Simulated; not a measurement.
# Tm2O8Cr2, PBE: a self-consistent calculation at fixed positions

Program: an electronic-structure code (development build), plane waves with its own PAW datasets. The cell is strained, with displaced atoms. It was generated, and needn't be a real material.

## Input

Lengths are in Å, energies in eV and positions fractional. Keys for the starting density, mixing and convergence are left out.

```yaml
crystal:
  lattice:
    - [-3.57475, 3.574393, 3.139128]
    - [3.48455, -3.528512, 2.984312]
    - [3.604096, 3.557858, -3.08693]
  atoms:
    - { symbol: Tm, position: [0.889319, 0.133978, 0.753489] }
    - { symbol: Tm, position: [0.130407, 0.879188, 0.251694] }
    - { symbol: O, position: [0.631069, 0.206416, 0.448756] }
    - { symbol: O, position: [0.203787, 0.26081, 0.576291] }
    - { symbol: O, position: [0.257861, 0.19309, 0.064838] }
    - { symbol: O, position: [0.19005, 0.622712, 0.93413] }
    - { symbol: O, position: [0.367304, 0.805889, 0.560183] }
    - { symbol: O, position: [0.803484, 0.367194, 0.054466] }
    - { symbol: O, position: [0.741234, 0.804083, 0.9426] }
    - { symbol: O, position: [0.811842, 0.744654, 0.442294] }
    - { symbol: Cr, position: [0.631498, 0.365556, 0.246828] }
    - { symbol: Cr, position: [0.375047, 0.631647, 0.747654] }
kpoints:
  mp_grid: { grid: [4, 4, 4], shift: [0.5, 0.5, 0.0] }
magnetization:
  spin_polarized: false
scf:
  occupations: { method: fermi_dirac }
  lower_state_search: "off"
hamiltonian:
  pseudopotentials: { kind: paw }
  xc: pbe
basis:
  ecutwfc: 420
```

## Result

- Free energy: -37126.8921 eV per cell, -3093.9077 eV per atom (its zero depends on the PAW datasets)
- Energy extrapolated to zero smearing: -37126.4692 eV per cell
- Valence electrons: 122
- k-points at the start of the run: 32
- Spin: not polarised

Electrons near each atom are the smooth valence density's integral over a sphere (radii in Å: Tm 1.40, O 0.95, Cr 1.40). The spheres may overlap, only waves up to 11 Å⁻¹ are summed, and the values aren't ionic charges.

| Atom | Electrons |
|---|---|
| Tm 1 | 21.04 |
| Tm 2 | 21.01 |
| O 3 | 5.71 |
| O 4 | 5.70 |
| O 5 | 5.67 |
| O 6 | 5.69 |
| O 7 | 5.71 |
| O 8 | 5.69 |
| O 9 | 5.66 |
| O 10 | 5.66 |
| Cr 11 | 15.55 |
| Cr 12 | 15.70 |

Long-wave Fourier components of the smooth valence density, as its integral over the cell times exp(-iG·r), in electrons:

| h k l | d, Å | Re | Im |
|---|---|---|---|
| 0 0 1 | 5.048 | 0.38 | 1.00 |
| 1 -1 0 | 5.005 | -0.86 | -0.68 |
| 1 0 -1 | 4.701 | 9.85 | -0.45 |
| 1 0 0 | 4.679 | 11.4 | -1.53 |
| 0 1 -1 | 4.611 | -10.7 | 0.61 |
| 0 1 0 | 4.566 | 10.1 | -1.53 |
| 1 -1 1 | 3.566 | -60.1 | 2.06 |
| 1 -1 -1 | 3.543 | 60.2 | -0.05 |
| 1 1 -1 | 3.061 | -2.10 | -0.05 |
| 2 -1 0 | 2.849 | 3.33 | 0.97 |
| 2 -1 -1 | 2.848 | -0.16 | -1.15 |
| 1 0 -2 | 2.848 | 0.16 | 0.95 |
| 1 0 1 | 2.833 | 2.44 | 1.73 |
| 0 1 -2 | 2.833 | 0.91 | 0.87 |

This state isn't known to be the ground state.
